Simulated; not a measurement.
# Mn4Tl4Ho4, a composed functional: a self-consistent calculation at fixed positions

Program: an electronic-structure code (development build), plane waves with its own PAW datasets. The cell is a known structure type with other elements put in, at an estimated volume. It was generated, and needn't be a real material.

## Input

Lengths are in Å, energies in eV and positions fractional. Keys for the starting density, mixing and convergence are left out.

```yaml
crystal:
  lattice:
    - [7.432226, 0.0, 0.0]
    - [0.0, 4.339885, 0.0]
    - [0.0, 0.0, 8.597025]
  atoms:
    - { symbol: Mn, position: [0.134, 0.25, 0.069] }
    - { symbol: Mn, position: [0.366, 0.75, 0.569] }
    - { symbol: Mn, position: [0.634, 0.25, 0.431] }
    - { symbol: Mn, position: [0.866, 0.75, 0.931] }
    - { symbol: Tl, position: [0.262, 0.25, 0.381] }
    - { symbol: Tl, position: [0.238, 0.75, 0.881] }
    - { symbol: Tl, position: [0.762, 0.25, 0.119] }
    - { symbol: Tl, position: [0.738, 0.75, 0.619] }
    - { symbol: Ho, position: [0.033, 0.25, 0.681] }
    - { symbol: Ho, position: [0.467, 0.75, 0.181] }
    - { symbol: Ho, position: [0.533, 0.25, 0.819] }
    - { symbol: Ho, position: [0.967, 0.75, 0.319] }
kpoints:
  mp_grid: { grid: [3, 4, 2], shift: [0.0, 0.0, 0.0] }
magnetization:
  spin_polarized: false
scf:
  occupations: { method: gaussian, width: 0.0446 }
  lower_state_search: "off"
hamiltonian:
  pseudopotentials: { kind: paw }
  xc: { exchange: { rpbe: 0.11, b88: 0.89 }, correlation: pbesol }
basis:
  ecutwfc: 420
```

## Result

- Free energy: -107070.3834 eV per cell, -8922.5319 eV per atom (its zero depends on the PAW datasets)
- Energy extrapolated to zero smearing: -107070.2915 eV per cell
- Valence electrons: 196
- k-points at the start of the run: 12
- Spin: not polarised

Electrons near each atom are the smooth valence density's integral over a sphere (radii in Å: Mn 1.40, Tl 1.40, Ho 1.40). The spheres may overlap, only waves up to 11 Å⁻¹ are summed, and the values aren't ionic charges.

| Atom | Electrons |
|---|---|
| Mn 1 | 14.17 |
| Mn 2 | 14.17 |
| Mn 3 | 14.17 |
| Mn 4 | 14.17 |
| Tl 5 | 11.54 |
| Tl 6 | 11.54 |
| Tl 7 | 11.54 |
| Tl 8 | 11.54 |
| Ho 9 | 18.94 |
| Ho 10 | 18.94 |
| Ho 11 | 18.94 |
| Ho 12 | 18.94 |

Long-wave Fourier components of the smooth valence density, as its integral over the cell times exp(-iG·r), in electrons:

| h k l | d, Å | Re | Im |
|---|---|---|---|
| 1 0 1 | 5.622 | 4.99 | 0.00 |
| 1 0 -1 | 5.622 | 4.99 | 0.00 |
| 0 0 2 | 4.298 | -7.79 | 0.00 |
| 0 1 1 | 3.874 | 13.3 | 0.00 |
| 0 1 -1 | 3.874 | -13.3 | 0.00 |
| 1 0 2 | 3.721 | -2.61 | 0.00 |
| 1 0 -2 | 3.721 | 2.61 | 0.00 |
| 2 0 0 | 3.716 | 17.7 | 0.00 |
| 1 1 1 | 3.436 | -2.23 | 0.00 |
| 1 1 -1 | 3.436 | -2.23 | 0.00 |
| 1 -1 1 | 3.436 | 2.23 | 0.00 |
| 1 -1 -1 | 3.436 | 2.23 | 0.00 |
| 2 0 1 | 3.411 | 6.03 | 0.00 |
| 2 0 -1 | 3.411 | -6.03 | 0.00 |

This state isn't known to be the ground state.
